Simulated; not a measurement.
# Zn13Fe, a composed functional: a self-consistent calculation at fixed positions

Program: an electronic-structure code (development build), plane waves with its own PAW datasets. The cell is strained, with displaced atoms. It was generated, and needn't be a real material.

## Input

Lengths are in Å, energies in eV and positions fractional. Keys for the starting density, mixing and convergence are left out.

```yaml
crystal:
  lattice:
    - [3.579721, 3.738493, 3.923576]
    - [3.586745, -3.740272, 3.918926]
    - [3.01349, -0.005302, -3.91191]
  atoms:
    - { symbol: Zn, position: [0.985768, 0.992139, 0.001346] }
    - { symbol: Fe, position: [0.001955, 0.97602, 0.49958] }
    - { symbol: Zn, position: [0.637193, 0.614557, 0.917519] }
    - { symbol: Zn, position: [0.399935, 0.376109, 0.073488] }
    - { symbol: Zn, position: [0.233679, 0.223213, 0.359224] }
    - { symbol: Zn, position: [0.809445, 0.772682, 0.657124] }
    - { symbol: Zn, position: [0.325119, 0.780197, 0.317608] }
    - { symbol: Zn, position: [0.216141, 0.607165, 0.676212] }
    - { symbol: Zn, position: [0.624421, 0.236947, 0.690263] }
    - { symbol: Zn, position: [0.793287, 0.341034, 0.322333] }
    - { symbol: Zn, position: [0.342857, 0.026152, 0.818339] }
    - { symbol: Zn, position: [0.005355, 0.654336, 0.231846] }
    - { symbol: Zn, position: [0.659854, 0.986204, 0.193491] }
    - { symbol: Zn, position: [0.993183, 0.352804, 0.775859] }
kpoints:
  mp_grid: { grid: [3, 3, 4], shift: [0.0, 0.0, 0.0] }
magnetization:
  spin_polarized: false
scf:
  occupations: { method: tetrahedron }
  lower_state_search: "off"
hamiltonian:
  pseudopotentials: { kind: paw }
  xc: { exchange: r2scan, correlation: pbe }
basis:
  ecutwfc: 500
```

## Result

- Free energy: -47710.0392 eV per cell, -3407.8599 eV per atom (its zero depends on the PAW datasets)
- Valence electrons: 172
- k-points at the start of the run: 19
- Spin: not polarised

Electrons near each atom are the smooth valence density's integral over a sphere (radii in Å: Zn 1.40, Fe 1.40). The spheres may overlap, only waves up to 11 Å⁻¹ are summed, and the values aren't ionic charges.

| Atom | Electrons |
|---|---|
| Zn 1 | 11.69 |
| Fe 2 | 16.24 |
| Zn 3 | 11.46 |
| Zn 4 | 11.60 |
| Zn 5 | 11.40 |
| Zn 6 | 11.64 |
| Zn 7 | 11.49 |
| Zn 8 | 11.50 |
| Zn 9 | 11.39 |
| Zn 10 | 11.46 |
| Zn 11 | 11.43 |
| Zn 12 | 11.71 |
| Zn 13 | 11.56 |
| Zn 14 | 11.54 |

Long-wave Fourier components of the smooth valence density, as its integral over the cell times exp(-iG·r), in electrons:

| h k l | d, Å | Re | Im |
|---|---|---|---|
| 0 1 0 | 6.086 | 10.3 | -0.73 |
| 1 0 0 | 6.082 | 17.2 | -0.01 |
| 1 1 0 | 5.232 | 8.48 | 9.64 |
| 0 0 1 | 4.863 | -4.22 | 0.82 |
| 1 0 -1 | 4.004 | -13.5 | 4.66 |
| 0 1 -1 | 3.997 | -8.45 | 2.91 |
| 1 1 -1 | 3.916 | -14.2 | 1.53 |
| 1 -1 0 | 3.739 | 7.15 | -8.14 |
| 0 1 1 | 3.628 | -5.95 | -5.71 |
| 1 0 1 | 3.622 | -21.2 | 3.50 |
| 1 1 1 | 3.289 | -1.81 | -6.85 |
| 1 2 0 | 3.162 | 0.03 | 2.45 |
| 2 1 0 | 3.160 | 6.56 | 1.54 |
| 0 2 0 | 3.043 | -2.29 | 4.17 |

This state isn't known to be the ground state.
